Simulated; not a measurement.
# Na4Ag2Sb2, ωPBEh: a self-consistent calculation at fixed positions

Program: an electronic-structure code (development build), plane waves with its own PAW datasets. The cell is a known structure type with other elements put in, at an estimated volume. It was generated, and needn't be a real material.

## Input

Lengths are in Å, energies in eV and positions fractional. Keys for the starting density, mixing and convergence are left out.

```yaml
crystal:
  lattice:
    - [4.575899, 3.831469, 0.0]
    - [4.575899, -3.831469, 0.0]
    - [0.0, 0.0, -5.820085]
  atoms:
    - { symbol: Na, position: [0.683, 0.963, 0.722] }
    - { symbol: Na, position: [0.317, 0.037, 0.222] }
    - { symbol: Na, position: [0.963, 0.683, 0.278] }
    - { symbol: Na, position: [0.037, 0.317, 0.778] }
    - { symbol: Ag, position: [0.5052, 0.5052, 0.0] }
    - { symbol: Ag, position: [0.4948, 0.4948, 0.5] }
    - { symbol: Sb, position: [0.2158, 0.7842, 0.75] }
    - { symbol: Sb, position: [0.7842, 0.2158, 0.25] }
kpoints:
  mp_grid: { grid: [2, 2, 2], shift: [0, 0, 0] }
magnetization:
  spin_polarized: false
scf:
  occupations: { method: fermi_dirac, width: 0.011 }
hamiltonian:
  pseudopotentials: { kind: paw }
  xc: wpbeh
basis:
  ecutwfc: 420
```

## Result

The hybrid ran on the mesh above. Its free energy and density were then corrected to a 3×3×3 mesh, by adding the change that a PBE run showed between the two meshes.

- Free energy: -34104.8515 eV per cell, -4263.1064 eV per atom (its zero depends on the PAW datasets)
- Valence electrons: 104
- k-points at the start of the run: 6
- Spin: not polarised

Electrons near each atom are the smooth valence density's integral over a sphere (radii in Å: Na 1.40, Ag 1.40, Sb 1.40). The spheres may overlap, only waves up to 11 Å⁻¹ are summed, and the values aren't ionic charges.

| Atom | Electrons |
|---|---|
| Na 1 | 8.25 |
| Na 2 | 8.25 |
| Na 3 | 8.25 |
| Na 4 | 8.25 |
| Ag 5 | 18.17 |
| Ag 6 | 18.17 |
| Sb 7 | 13.26 |
| Sb 8 | 13.26 |

Long-wave Fourier components of the smooth valence density, as the integral over the cell of the density times exp(-iG·r), in electrons:

| h k l | d, Å | Re | Im |
|---|---|---|---|
| 0 1 0 | 5.875 | -19.2 | 0.00 |
| 1 0 0 | 5.875 | -19.2 | 0.00 |
| 1 1 0 | 4.576 | 36.5 | 0.00 |
| 1 0 1 | 4.135 | 11.9 | -1.97 |
| 1 0 -1 | 4.135 | -11.9 | -1.97 |
| 0 1 1 | 4.135 | -11.9 | -1.97 |
| 0 1 -1 | 4.135 | 11.9 | -1.97 |
| 1 -1 0 | 3.832 | 4.32 | 0.00 |
| 1 1 1 | 3.597 | 0.00 | -5.80 |
| 1 1 -1 | 3.597 | 0.00 | -5.80 |
| 1 -1 1 | 3.200 | -18.5 | 0.00 |
| 1 -1 -1 | 3.200 | 18.5 | 0.00 |
| 0 2 0 | 2.938 | 12.1 | 0.00 |
| 2 0 0 | 2.938 | 12.1 | 0.00 |

This state isn't known to be the ground state.
